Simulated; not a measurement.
# O8P2In2, a composed functional: a self-consistent calculation at fixed positions

Program: an electronic-structure code (development build), plane waves with its own PAW datasets. The cell matches entry 2310636 of the Crystallography Open Database, at 0.978 times its volume per atom.

## Input

Lengths are in Å, energies in eV and positions fractional. Keys for the starting density, mixing and convergence are left out.

```yaml
crystal:
  lattice:
    - [2.634107, 3.896076, 0.0]
    - [2.634107, -3.896076, 0.0]
    - [0.0, 0.0, -6.716278]
  atoms:
    - { symbol: O, position: [0.715, 0.765, 0.75] }
    - { symbol: O, position: [0.285, 0.235, 0.25] }
    - { symbol: O, position: [0.765, 0.715, 0.25] }
    - { symbol: O, position: [0.235, 0.285, 0.75] }
    - { symbol: P, position: [0.36, 0.64, 0.75] }
    - { symbol: P, position: [0.64, 0.36, 0.25] }
    - { symbol: In, position: [0.0, 0.0, 0.0] }
    - { symbol: In, position: [0.0, 0.0, 0.5] }
    - { symbol: O, position: [0.246, 0.754, 0.938] }
    - { symbol: O, position: [0.754, 0.246, 0.438] }
    - { symbol: O, position: [0.754, 0.246, 0.062] }
    - { symbol: O, position: [0.246, 0.754, 0.562] }
kpoints:
  mp_grid: { grid: [4, 4, 3], shift: [0.5, 0.5, 0.0] }
magnetization:
  spin_polarized: false
scf:
  occupations: { method: fermi_dirac }
  lower_state_search: "off"
hamiltonian:
  pseudopotentials: { kind: paw }
  xc: { exchange: { pbe: 0.19, slater: 0.81 }, correlation: pbe }
basis:
  ecutwfc: 420
```

## Result

- Free energy: -16730.4499 eV per cell, -1394.2042 eV per atom (its zero depends on the PAW datasets)
- Energy extrapolated to zero smearing: -16730.4499 eV per cell
- Valence electrons: 84
- k-points at the start of the run: 12
- Spin: not polarised

Electrons near each atom are the smooth valence density's integral over a sphere (radii in Å: O 0.95, P 1.39, In 1.40). The spheres may overlap, only waves up to 11 Å⁻¹ are summed, and the values aren't ionic charges.

| Atom | Electrons |
|---|---|
| O 1 | 5.88 |
| O 2 | 5.88 |
| O 3 | 5.88 |
| O 4 | 5.88 |
| P 5 | 9.61 |
| P 6 | 9.61 |
| In 7 | 11.94 |
| In 8 | 11.94 |
| O 9 | 5.90 |
| O 10 | 5.90 |
| O 11 | 5.90 |
| O 12 | 5.90 |

Long-wave Fourier components of the smooth valence density, as its integral over the cell times exp(-iG·r), in electrons:

| h k l | d, Å | Re | Im |
|---|---|---|---|
| 0 1 0 | 4.364 | 14.8 | 0.00 |
| 1 0 0 | 4.364 | 14.8 | 0.00 |
| 1 -1 0 | 3.896 | 15.7 | 0.00 |
| 0 1 1 | 3.660 | -11.1 | 0.00 |
| 0 1 -1 | 3.660 | 11.1 | 0.00 |
| 1 0 1 | 3.660 | 11.1 | 0.00 |
| 1 0 -1 | 3.660 | -11.1 | 0.00 |
| 1 -1 1 | 3.370 | -9.12 | 0.00 |
| 1 -1 -1 | 3.370 | 9.12 | 0.00 |
| 0 0 2 | 3.358 | 7.04 | 0.00 |
| 0 1 2 | 2.662 | 16.3 | 0.00 |
| 0 1 -2 | 2.662 | 16.3 | 0.00 |
| 1 0 2 | 2.662 | 16.3 | 0.00 |
| 1 0 -2 | 2.662 | 16.3 | 0.00 |

This state isn't known to be the ground state.
